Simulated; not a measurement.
# O4S, r2SCAN: a self-consistent calculation at fixed positions

Program: an electronic-structure code (development build), plane waves with its own PAW datasets. The cell is disordered. It was generated, and needn't be a real material.

## Input

Lengths are in Å, energies in eV and positions fractional. Keys for the starting density, mixing and convergence are left out.

```yaml
crystal:
  lattice:
    - [4.337486, -0.162607, -0.855581]
    - [-0.807385, 5.060975, 0.819168]
    - [-0.990731, -0.250751, 4.442406]
  atoms:
    - { symbol: O, position: [0.729474, 0.183358, 0.699103] }
    - { symbol: O, position: [0.150306, 0.319862, 0.435029] }
    - { symbol: O, position: [0.038772, 0.807906, 0.605632] }
    - { symbol: O, position: [0.310468, 0.040906, 0.125623] }
    - { symbol: S, position: [0.608724, 0.574661, 0.009235] }
kpoints:
  mp_grid: { grid: [5, 4, 4], shift: [0.5, 0.0, 0.0] }
magnetization:
  spin_polarized: false
scf:
  occupations: { method: fermi_dirac, width: 0.0664 }
  lower_state_search: "off"
hamiltonian:
  pseudopotentials: { kind: paw }
  xc: r2scan
basis:
  ecutwfc: 500
```

## Result

- Free energy: -3153.2061 eV per cell, -630.6412 eV per atom (its zero depends on the PAW datasets)
- Energy extrapolated to zero smearing: -3153.1271 eV per cell
- Valence electrons: 30
- k-points at the start of the run: 42
- Spin: not polarised

Electrons near each atom are the smooth valence density's integral over a sphere (radii in Å: O 0.95, S 1.32). The spheres may overlap, only waves up to 11 Å⁻¹ are summed, and the values aren't ionic charges.

| Atom | Electrons |
|---|---|
| O 1 | 5.03 |
| O 2 | 5.04 |
| O 3 | 5.05 |
| O 4 | 5.03 |
| S 5 | 4.37 |

Long-wave Fourier components of the smooth valence density, as its integral over the cell times exp(-iG·r), in electrons:

| h k l | d, Å | Re | Im |
|---|---|---|---|
| 0 1 0 | 5.057 | 3.25 | -4.16 |
| 0 0 1 | 4.173 | -3.06 | 2.10 |
| 1 0 0 | 3.988 | 2.59 | -2.70 |
| 1 0 -1 | 3.669 | -1.29 | -0.74 |
| 1 -1 0 | 3.452 | 0.58 | -4.38 |
| 1 -1 -1 | 3.326 | 1.26 | 0.16 |
| 0 1 1 | 3.304 | -0.50 | 2.55 |
| 0 1 -1 | 3.140 | 1.68 | 1.45 |
| 1 1 0 | 2.886 | 0.25 | -0.52 |
| 1 1 -1 | 2.708 | 6.32 | -14.0 |
| 0 2 0 | 2.529 | -3.36 | -0.55 |
| 1 0 1 | 2.452 | -12.8 | 2.69 |
| 1 -2 0 | 2.337 | -9.43 | -7.57 |
| 1 -2 -1 | 2.327 | 4.15 | 1.99 |

This state isn't known to be the ground state.
